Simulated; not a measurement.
# TaSiPt, r2SCAN: a self-consistent calculation at fixed positions

Program: an electronic-structure code (development build), plane waves with its own PAW datasets. The cell is a known structure type with other elements put in, at an estimated volume. It was generated, and needn't be a real material.

## Input

Lengths are in Å, energies in eV and positions fractional. Keys for the starting density, mixing and convergence are left out.

```yaml
crystal:
  lattice:
    - [3.871478, 0.0, 0.0]
    - [-1.935739, 3.352802, 0.0]
    - [0.0, 0.0, 3.665676]
  atoms:
    - { symbol: Ta, position: [0.0, 0.0, 0.0] }
    - { symbol: Si, position: [0.3333, 0.6667, 0.5] }
    - { symbol: Pt, position: [0.6667, 0.3333, 0.5] }
kpoints:
  mp_grid: { grid: [5, 5, 5], shift: [0.0, 0.0, 0.5] }
magnetization:
  spin_polarized: false
scf:
  occupations: { method: methfessel_paxton, width: 0.0253 }
  lower_state_search: "off"
hamiltonian:
  pseudopotentials: { kind: paw }
  xc: r2scan
basis:
  ecutwfc: 500
```

## Result

- Free energy: -23121.4994 eV per cell, -7707.1665 eV per atom (its zero depends on the PAW datasets)
- Energy extrapolated to zero smearing: -23121.4993 eV per cell
- Valence electrons: 35
- k-points at the start of the run: 27
- Spin: not polarised

Electrons near each atom are the smooth valence density's integral over a sphere (radii in Å: Ta 1.40, Si 1.40, Pt 1.40). The spheres may overlap, only waves up to 11 Å⁻¹ are summed, and the values aren't ionic charges.

| Atom | Electrons |
|---|---|
| Ta 1 | 10.98 |
| Si 2 | 4.46 |
| Pt 3 | 17.69 |

Long-wave Fourier components of the smooth valence density, as its integral over the cell times exp(-iG·r), in electrons:

| h k l | d, Å | Re | Im |
|---|---|---|---|
| 0 0 1 | 3.666 | -6.46 | 0.00 |
| 1 0 0 | 3.353 | 0.62 | 9.12 |
| 0 1 0 | 3.353 | 0.62 | -9.12 |
| 1 -1 0 | 3.353 | 0.61 | -9.11 |
| 1 0 1 | 2.474 | 9.61 | -7.14 |
| 1 0 -1 | 2.474 | 9.61 | -7.14 |
| 0 1 1 | 2.474 | 9.61 | 7.14 |
| 0 1 -1 | 2.474 | 9.61 | 7.14 |
| 1 -1 1 | 2.474 | 9.62 | 7.14 |
| 1 -1 -1 | 2.474 | 9.62 | 7.14 |
| 1 1 0 | 1.936 | 9.09 | 0.00 |
| 2 -1 0 | 1.936 | 9.09 | 0.00 |
| 1 -2 0 | 1.936 | 9.09 | 0.00 |
| 0 0 2 | 1.833 | 8.00 | 0.00 |

This state isn't known to be the ground state.
